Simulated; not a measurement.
# Pb2Cr2O6, r2SCAN: a self-consistent calculation at fixed positions

Program: an electronic-structure code (development build), plane waves with its own PAW datasets. The cell is a known structure type with other elements put in, at an estimated volume. It was generated, and needn't be a real material.

## Input

Lengths are in Å, energies in eV and positions fractional. Keys for the starting density, mixing and convergence are left out.

```yaml
crystal:
  lattice:
    - [7.75477635, 0.0, 0.0]
    - [0.0, 3.87738818, 0.0]
    - [0.0, 0.0, 3.97236936]
  atoms:
    - { symbol: Pb, position: [0.0, 0.0, 0.0] }
    - { symbol: Pb, position: [0.5, 0.0, 0.0] }
    - { symbol: Cr, position: [0.25, 0.5, 0.525] }
    - { symbol: Cr, position: [0.75, 0.5, 0.525] }
    - { symbol: O, position: [0.25, 0.5, 0.072] }
    - { symbol: O, position: [0.75, 0.5, 0.072] }
    - { symbol: O, position: [0.25, 0.0, 0.572] }
    - { symbol: O, position: [0.75, 0.0, 0.572] }
    - { symbol: O, position: [0.0, 0.5, 0.572] }
    - { symbol: O, position: [0.5, 0.5, 0.572] }
kpoints:
  mp_grid: { grid: [3, 5, 5], shift: [0.5, 0.0, 0.0] }
magnetization:
  spin_polarized: true
scf:
  occupations: { method: fermi_dirac }
hamiltonian:
  pseudopotentials: { kind: paw }
  xc: r2scan
basis:
  ecutwfc: 500
```

## Result

- Free energy: -34020.4191 eV per cell, -3402.0419 eV per atom (its zero depends on the PAW datasets)
- Energy extrapolated to zero smearing: -34020.3398 eV per cell
- Valence electrons: 92
- k-points at the start of the run: 18
- Spin: collinear
- Total spin moment of the cell: about 4.0 μB

Electrons near each atom are the smooth valence density's integral over a sphere (radii in Å: Pb 1.40, Cr 1.40, O 0.95). The spheres may overlap, only waves up to 11 Å⁻¹ are summed, and the values aren't ionic charges. The spin moments are the program's own, from other spheres that don't overlap.

| Atom | Electrons | Spin moment, μB |
|---|---|---|
| Pb 1 | 11.79 | -0.02 |
| Pb 2 | 11.79 | -0.02 |
| Cr 3 | 14.36 | 1.77 |
| Cr 4 | 14.36 | 1.77 |
| O 5 | 5.70 | -0.08 |
| O 6 | 5.70 | -0.08 |
| O 7 | 5.71 | -0.06 |
| O 8 | 5.71 | -0.06 |
| O 9 | 5.71 | -0.06 |
| O 10 | 5.71 | -0.06 |

Long-wave Fourier components of the smooth valence density, as the integral over the cell of the density times exp(-iG·r), in electrons:

| h k l | d, Å | Re | Im |
|---|---|---|---|
| 0 0 1 | 3.972 | -11.6 | 7.74 |
| 0 1 0 | 3.877 | -12.8 | 0.00 |
| 2 0 0 | 3.877 | -12.8 | 0.00 |
| 0 1 1 | 2.775 | 23.3 | 1.01 |
| 0 1 -1 | 2.775 | 23.3 | -1.01 |
| 2 0 1 | 2.775 | 23.3 | 1.01 |
| 2 0 -1 | 2.775 | 23.3 | -1.01 |
| 2 1 0 | 2.742 | 22.3 | 0.00 |
| 2 -1 0 | 2.742 | 22.3 | 0.00 |
| 2 1 1 | 2.256 | 14.9 | -7.05 |
| 2 1 -1 | 2.256 | 14.9 | 7.05 |
| 2 -1 1 | 2.256 | 14.9 | -7.05 |
| 2 -1 -1 | 2.256 | 14.9 | 7.05 |
| 0 0 2 | 1.986 | 32.0 | -18.3 |

This state isn't known to be the ground state.
